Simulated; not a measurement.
# Br4S4, a composed functional: a self-consistent calculation at fixed positions

Program: an electronic-structure code (development build), plane waves with its own PAW datasets. The cell is strained, with displaced atoms. It was generated, and needn't be a real material.

## Input

Lengths are in Å, energies in eV and positions fractional. Keys for the starting density, mixing and convergence are left out.

```yaml
crystal:
  lattice:
    - [-13.445257, 0.096671, -0.06688]
    - [0.037324, -3.293128, 2.548435]
    - [-0.01132, 3.343937, 2.614192]
  atoms:
    - { symbol: Br, position: [0.857999, 0.99228, 0.026276] }
    - { symbol: Br, position: [0.164538, 0.030779, 0.948784] }
    - { symbol: Br, position: [0.654047, 0.510196, 0.581194] }
    - { symbol: Br, position: [0.331545, 0.591378, 0.463003] }
    - { symbol: S, position: [0.95086, 0.170923, 0.436939] }
    - { symbol: S, position: [0.05418, 0.406712, 0.154253] }
    - { symbol: S, position: [0.532436, 0.644487, 0.893205] }
    - { symbol: S, position: [0.445643, 0.933478, 0.727767] }
kpoints:
  mp_grid: { grid: [2, 5, 5], shift: [0.5, 0.0, 0.0] }
magnetization:
  spin_polarized: false
scf:
  occupations: { method: fermi_dirac }
  lower_state_search: "off"
hamiltonian:
  pseudopotentials: { kind: paw }
  xc: { exchange: r2scan, correlation: pbe }
basis:
  ecutwfc: 500
```

## Result

- Free energy: -14791.9963 eV per cell, -1848.9995 eV per atom (its zero depends on the PAW datasets)
- Energy extrapolated to zero smearing: -14791.9963 eV per cell
- Valence electrons: 52
- k-points at the start of the run: 25
- Spin: not polarised

Electrons near each atom are the smooth valence density's integral over a sphere (radii in Å: Br 1.40, S 1.32). The spheres may overlap, only waves up to 11 Å⁻¹ are summed, and the values aren't ionic charges.

| Atom | Electrons |
|---|---|
| Br 1 | 6.22 |
| Br 2 | 6.12 |
| Br 3 | 6.23 |
| Br 4 | 6.15 |
| S 5 | 5.35 |
| S 6 | 5.29 |
| S 7 | 5.68 |
| S 8 | 5.57 |

Long-wave Fourier components of the smooth valence density, as its integral over the cell times exp(-iG·r), in electrons:

| h k l | d, Å | Re | Im |
|---|---|---|---|
| 1 0 0 | 13.444 | 0.41 | -1.81 |
| 2 0 0 | 6.722 | 7.35 | 1.01 |
| 3 0 0 | 4.481 | -0.46 | 1.79 |
| 0 0 1 | 4.114 | 1.48 | 3.19 |
| 0 1 0 | 4.035 | 0.39 | 1.14 |
| 1 0 1 | 3.935 | 4.29 | -10.4 |
| 1 0 -1 | 3.933 | 5.66 | 9.42 |
| 1 -1 0 | 3.883 | 5.24 | 9.61 |
| 1 1 0 | 3.847 | 7.37 | -10.8 |
| 2 0 1 | 3.510 | 3.17 | -2.75 |
| 2 0 -1 | 3.507 | -0.30 | -4.01 |
| 2 -1 0 | 3.486 | 1.44 | 7.08 |
| 2 1 0 | 3.434 | -1.34 | 4.82 |
| 4 0 0 | 3.361 | -4.80 | 1.39 |

This state isn't known to be the ground state.
